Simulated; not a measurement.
# MgPt2Be2, a composed functional: a self-consistent calculation at fixed positions

Program: an electronic-structure code (development build), plane waves with its own PAW datasets. The cell is disordered. It was generated, and needn't be a real material.

## Input

Lengths are in Å, energies in eV and positions fractional. Keys for the starting density, mixing and convergence are left out.

```yaml
crystal:
  lattice:
    - [3.534521, -0.629979, -0.347206]
    - [0.117747, 3.467877, 0.082224]
    - [0.832729, -0.218984, 4.066468]
  atoms:
    - { symbol: Mg, position: [0.280324, 0.179392, 0.418424] }
    - { symbol: Pt, position: [0.898633, 0.627578, 0.650024] }
    - { symbol: Pt, position: [0.544162, 0.080738, 0.893209] }
    - { symbol: Be, position: [0.196293, 0.563191, 0.049358] }
    - { symbol: Be, position: [0.707198, 0.668885, 0.193312] }
kpoints:
  mp_grid: { grid: [5, 5, 4], shift: [0.5, 0.0, 0.5] }
magnetization:
  spin_polarized: false
scf:
  occupations: { method: fermi_dirac }
  lower_state_search: "off"
hamiltonian:
  pseudopotentials: { kind: paw }
  xc: { exchange: slater, correlation: vwn5 }
basis:
  ecutwfc: 420
```

## Result

- Free energy: -26567.0486 eV per cell, -5313.4097 eV per atom (its zero depends on the PAW datasets)
- Energy extrapolated to zero smearing: -26567.0198 eV per cell
- Valence electrons: 50
- k-points at the start of the run: 50
- Spin: not polarised

Electrons near each atom are the smooth valence density's integral over a sphere (radii in Å: Mg 1.40, Pt 1.40, Be 1.31). The spheres may overlap, only waves up to 11 Å⁻¹ are summed, and the values aren't ionic charges.

| Atom | Electrons |
|---|---|
| Mg 1 | 10.39 |
| Pt 2 | 17.98 |
| Pt 3 | 18.00 |
| Be 4 | 3.30 |
| Be 5 | 3.29 |

Long-wave Fourier components of the smooth valence density, as its integral over the cell times exp(-iG·r), in electrons:

| h k l | d, Å | Re | Im |
|---|---|---|---|
| 0 0 1 | 4.131 | -2.94 | 14.1 |
| 1 0 0 | 3.548 | -3.35 | 3.19 |
| 0 1 0 | 3.435 | 4.21 | -2.93 |
| 1 0 1 | 2.850 | -21.2 | 5.51 |
| 1 -1 0 | 2.664 | -5.09 | -15.6 |
| 0 1 -1 | 2.650 | 12.8 | -0.84 |
| 0 1 1 | 2.632 | 2.25 | -3.30 |
| 1 0 -1 | 2.557 | -1.27 | 2.94 |
| 1 -1 1 | 2.334 | -4.25 | -1.73 |
| 1 1 0 | 2.309 | -19.8 | 5.48 |
| 1 -1 -1 | 2.155 | -14.2 | 13.7 |
| 1 1 1 | 2.075 | 0.45 | -1.07 |
| 0 0 2 | 2.065 | 2.59 | 4.91 |
| 1 1 -1 | 1.961 | 9.09 | 8.94 |

This state isn't known to be the ground state.
